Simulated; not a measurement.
# TaS, PBE: a self-consistent calculation at fixed positions

Program: an electronic-structure code (development build), plane waves with its own PAW datasets. The cell is a known structure type with other elements put in, then strained and with its atoms displaced. It was generated, and needn't be a real material.

## Input

Lengths are in Å, energies in eV and positions fractional. Keys for the starting density, mixing and convergence are left out.

```yaml
crystal:
  lattice:
    - [0.004075, 2.667585, 2.659458]
    - [2.690643, 0.021763, 2.64177]
    - [2.67377, 2.633025, 0.038636]
  atoms:
    - { symbol: Ta, position: [0.12921, 0.98765, 0.909692] }
    - { symbol: S, position: [0.502176, 0.539376, 0.383363] }
kpoints:
  mp_grid: { grid: [6, 6, 6], shift: [0.5, 0.5, 0.5] }
magnetization:
  spin_polarized: false
scf:
  occupations: { method: fermi_dirac }
  lower_state_search: "off"
hamiltonian:
  pseudopotentials: { kind: paw }
  xc: pbe
basis:
  ecutwfc: 420
```

## Result

- Free energy: -10834.0909 eV per cell, -5417.0454 eV per atom (its zero depends on the PAW datasets)
- Energy extrapolated to zero smearing: -10834.0618 eV per cell
- Valence electrons: 19
- k-points at the start of the run: 108
- Spin: not polarised

Electrons near each atom are the smooth valence density's integral over a sphere (radii in Å: Ta 1.40, S 1.32). The spheres may overlap, only waves up to 11 Å⁻¹ are summed, and the values aren't ionic charges.

| Atom | Electrons |
|---|---|
| Ta 1 | 11.20 |
| S 2 | 5.70 |

Long-wave Fourier components of the smooth valence density, as its integral over the cell times exp(-iG·r), in electrons:

| h k l | d, Å | Re | Im |
|---|---|---|---|
| 1 1 1 | 3.085 | 4.23 | -2.47 |
| 1 0 0 | 3.079 | 1.84 | -4.95 |
| 0 1 0 | 3.051 | 4.04 | 1.23 |
| 0 0 1 | 3.025 | 3.61 | 1.76 |
| 0 1 1 | 2.680 | 6.36 | 4.38 |
| 1 0 1 | 2.639 | 6.81 | -0.07 |
| 1 1 0 | 2.631 | 6.00 | -4.22 |
| 1 -1 0 | 1.885 | 2.50 | -2.21 |
| 1 2 1 | 1.885 | 3.67 | -0.13 |
| 2 1 1 | 1.883 | 2.19 | -2.23 |
| 1 1 2 | 1.876 | 2.96 | 1.73 |
| 1 0 -1 | 1.870 | 1.01 | -3.37 |
| 0 1 -1 | 1.843 | 2.79 | -1.78 |
| 1 2 2 | 1.616 | 1.83 | 0.76 |

This state isn't known to be the ground state.
